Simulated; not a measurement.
# NdTbP2O8, r2SCAN: a self-consistent calculation at fixed positions

Program: an electronic-structure code (development build), plane waves with its own PAW datasets. The cell is a crystal's, with a point defect. It was generated, and needn't be a real material.

## Input

Lengths are in Å, energies in eV and positions fractional. Keys for the starting density, mixing and convergence are left out.

```yaml
crystal:
  lattice:
    - [-3.361112, 3.567843, 3.002648]
    - [3.540336, -3.366879, 2.977786]
    - [3.586335, 3.592102, -2.772825]
  atoms:
    - { symbol: Nd, position: [0.868698, 0.113298, 0.737061] }
    - { symbol: Tb, position: [0.111843, 0.879669, 0.242303] }
    - { symbol: P, position: [0.623748, 0.372666, 0.253174] }
    - { symbol: P, position: [0.394969, 0.654624, 0.763779] }
    - { symbol: O, position: [0.279192, 0.226659, 0.074648] }
    - { symbol: O, position: [0.191245, 0.630269, 0.907629] }
    - { symbol: O, position: [0.64376, 0.210615, 0.409988] }
    - { symbol: O, position: [0.209728, 0.292299, 0.56521] }
    - { symbol: O, position: [0.69601, 0.783592, 0.919463] }
    - { symbol: O, position: [0.777991, 0.688362, 0.406861] }
    - { symbol: O, position: [0.35278, 0.761369, 0.570947] }
    - { symbol: O, position: [0.771047, 0.357021, 0.083616] }
kpoints:
  mp_grid: { grid: [4, 4, 4], shift: [0.0, 0.5, 0.0] }
magnetization:
  spin_polarized: false
scf:
  occupations: { method: fermi_dirac, width: 0.0335 }
  lower_state_search: standard
hamiltonian:
  pseudopotentials: { kind: paw }
  xc: r2scan
total_charge: 1
basis:
  ecutwfc: 500
```

## Result

- Free energy: -23383.6238 eV per cell, -1948.6353 eV per atom (its zero depends on the PAW datasets)
- Energy extrapolated to zero smearing: -23383.5895 eV per cell
- Valence electrons: 90
- k-points at the start of the run: 32
- Spin: not polarised

Electrons near each atom are the smooth valence density's integral over a sphere (radii in Å: Nd 1.40, Tb 1.40, P 1.39, O 0.95). The spheres may overlap, only waves up to 11 Å⁻¹ are summed, and the values aren't ionic charges.

| Atom | Electrons |
|---|---|
| Nd 1 | 11.31 |
| Tb 2 | 16.61 |
| P 3 | 10.19 |
| P 4 | 9.84 |
| O 5 | 5.77 |
| O 6 | 5.88 |
| O 7 | 5.99 |
| O 8 | 5.71 |
| O 9 | 5.99 |
| O 10 | 5.96 |
| O 11 | 6.04 |
| O 12 | 6.01 |

Long-wave Fourier components of the smooth valence density, as its integral over the cell times exp(-iG·r), in electrons:

| h k l | d, Å | Re | Im |
|---|---|---|---|
| 0 0 1 | 5.195 | -0.03 | -6.22 |
| 1 -1 0 | 4.892 | 1.59 | -4.26 |
| 1 0 0 | 4.726 | 9.02 | -2.15 |
| 0 1 0 | 4.699 | 7.36 | 3.72 |
| 1 0 -1 | 4.448 | 6.18 | 3.85 |
| 0 1 -1 | 4.441 | -5.11 | 4.07 |
| 1 -1 1 | 3.569 | -33.0 | -3.38 |
| 1 -1 -1 | 3.554 | 33.9 | 0.07 |
| 1 1 -1 | 2.982 | -0.52 | 5.76 |
| 1 0 1 | 2.973 | 0.99 | -4.19 |
| 0 1 1 | 2.962 | -0.62 | -2.86 |
| 2 -1 0 | 2.797 | 1.65 | -6.13 |
| 1 -2 0 | 2.780 | 1.06 | -2.90 |
| 0 1 -2 | 2.771 | -0.75 | -3.14 |

This state isn't known to be the ground state.
